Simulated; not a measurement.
# HgRe, HSE06: a self-consistent calculation at fixed positions

Program: an electronic-structure code (development build), plane waves with its own PAW datasets. The cell is a known structure type with other elements put in, at an estimated volume. It was generated, and needn't be a real material.

## Input

Lengths are in Å, energies in eV and positions fractional. Keys for the starting density, mixing and convergence are left out.

```yaml
crystal:
  lattice:
    - [3.37880681, 0.0, 0.0]
    - [0.0, 3.37880681, 0.0]
    - [0.0, 0.0, 3.37880681]
  atoms:
    - { symbol: Hg, position: [0.0, 0.0, 0.0] }
    - { symbol: Re, position: [0.5, 0.5, 0.5], spin: 2.0 }
kpoints:
  mp_grid: { grid: [5, 5, 5], shift: [0, 0, 0] }
magnetization:
  spin_polarized: true
scf:
  occupations: { method: fermi_dirac, width: 0.0141 }
hamiltonian:
  pseudopotentials: { kind: paw }
  xc: hse06
basis:
  ecutwfc: 420
```

## Result

- Free energy: -24682.8614 eV per cell, -12341.4307 eV per atom (its zero depends on the PAW datasets)
- Energy extrapolated to zero smearing: -24682.8609 eV per cell
- Valence electrons: 35
- k-points at the start of the run: 10
- Spin: collinear
- Total spin moment of the cell: about 1.8 μB

Electrons near each atom are the smooth valence density's integral over a sphere (radii in Å: Hg 1.40, Re 1.40). The spheres may overlap, only waves up to 11 Å⁻¹ are summed, and the values aren't ionic charges. The spin moments are the program's own, from other spheres that don't overlap.

| Atom | Electrons | Spin moment, μB |
|---|---|---|
| Hg 1 | 18.73 | 0.02 |
| Re 2 | 13.23 | 1.66 |

Long-wave Fourier components of the smooth valence density, as its integral over the cell times exp(-iG·r), in electrons:

| h k l | d, Å | Re | Im |
|---|---|---|---|
| 0 0 1 | 3.379 | 4.50 | 0.00 |
| 0 1 0 | 3.379 | 4.50 | 0.00 |
| 1 0 0 | 3.379 | 4.49 | 0.00 |
| 0 1 1 | 2.389 | 16.0 | 0.00 |
| 0 1 -1 | 2.389 | 16.0 | 0.00 |
| 1 0 1 | 2.389 | 16.0 | 0.00 |
| 1 0 -1 | 2.389 | 16.0 | 0.00 |
| 1 1 0 | 2.389 | 16.0 | 0.00 |
| 1 -1 0 | 2.389 | 16.0 | 0.00 |
| 1 1 1 | 1.951 | 3.12 | 0.00 |
| 1 1 -1 | 1.951 | 3.12 | 0.00 |
| 1 -1 1 | 1.951 | 3.12 | 0.00 |
| 1 -1 -1 | 1.951 | 3.12 | 0.00 |
| 0 0 2 | 1.689 | 8.95 | 0.00 |

This state isn't known to be the ground state.
